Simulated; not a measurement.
# Yb4Rh3TeIn4, a composed functional: a self-consistent calculation at fixed positions

Program: an electronic-structure code (development build), plane waves with its own PAW datasets. The cell is a crystal's, with a point defect. It was generated, and needn't be a real material.

## Input

Lengths are in Å, energies in eV and positions fractional. Keys for the starting density, mixing and convergence are left out.

```yaml
crystal:
  lattice:
    - [7.234875, -0.081809, -0.046268]
    - [-0.048892, 4.202768, -0.011492]
    - [-0.056692, -0.023562, 8.50845]
  atoms:
    - { symbol: Yb, position: [0.03884, 0.241219, 0.827742] }
    - { symbol: Yb, position: [0.463117, 0.756211, 0.32941] }
    - { symbol: Yb, position: [0.535047, 0.263197, 0.676575] }
    - { symbol: Yb, position: [0.965917, 0.757238, 0.180038] }
    - { symbol: Rh, position: [0.744011, 0.248854, 0.35917] }
    - { symbol: Te, position: [0.765213, 0.750319, 0.871044] }
    - { symbol: Rh, position: [0.253343, 0.244619, 0.134789] }
    - { symbol: Rh, position: [0.250204, 0.748186, 0.633437] }
    - { symbol: In, position: [0.14228, 0.259488, 0.439611] }
    - { symbol: In, position: [0.363625, 0.754313, 0.941576] }
    - { symbol: In, position: [0.650586, 0.267793, 0.066095] }
    - { symbol: In, position: [0.852586, 0.745565, 0.559089] }
kpoints:
  mp_grid: { grid: [3, 4, 2], shift: [0.0, 0.5, 0.0] }
magnetization:
  spin_polarized: false
scf:
  occupations: { method: fermi_dirac }
  lower_state_search: standard
hamiltonian:
  pseudopotentials: { kind: paw }
  xc: { exchange: r2scan, correlation: pbesol }
basis:
  ecutwfc: 500
```

## Result

- Free energy: -104033.5454 eV per cell, -8669.4621 eV per atom (its zero depends on the PAW datasets)
- Energy extrapolated to zero smearing: -104033.3213 eV per cell
- Valence electrons: 215
- k-points at the start of the run: 12
- Spin: not polarised

Electrons near each atom are the smooth valence density's integral over a sphere (radii in Å: Yb 1.40, Rh 1.40, Te 1.40, In 1.40). The spheres may overlap, only waves up to 11 Å⁻¹ are summed, and the values aren't ionic charges.

| Atom | Electrons |
|---|---|
| Yb 1 | 22.14 |
| Yb 2 | 22.06 |
| Yb 3 | 22.10 |
| Yb 4 | 22.09 |
| Rh 5 | 16.36 |
| Te 6 | 14.50 |
| Rh 7 | 16.31 |
| Rh 8 | 16.33 |
| In 9 | 11.59 |
| In 10 | 11.60 |
| In 11 | 11.69 |
| In 12 | 11.61 |

Long-wave Fourier components of the smooth valence density, as its integral over the cell times exp(-iG·r), in electrons:

| h k l | d, Å | Re | Im |
|---|---|---|---|
| 0 0 1 | 8.508 | -0.94 | -2.56 |
| 1 0 0 | 7.233 | 0.27 | -1.53 |
| 1 0 -1 | 5.547 | 11.3 | -0.65 |
| 1 0 1 | 5.475 | 15.7 | 0.18 |
| 0 0 2 | 4.254 | -24.1 | -0.31 |
| 0 1 0 | 4.202 | -0.14 | -1.43 |
| 0 1 -1 | 3.776 | -13.8 | -0.66 |
| 0 1 1 | 3.759 | 16.9 | -4.17 |
| 1 0 -2 | 3.688 | 14.7 | -1.42 |
| 1 -1 0 | 3.670 | 1.21 | -2.45 |
| 1 0 2 | 3.646 | -15.9 | 0.96 |
| 2 0 0 | 3.616 | 8.97 | 1.33 |
| 1 1 0 | 3.598 | 3.81 | -0.55 |
| 1 -1 -1 | 3.372 | 14.6 | -2.93 |

This state isn't known to be the ground state.
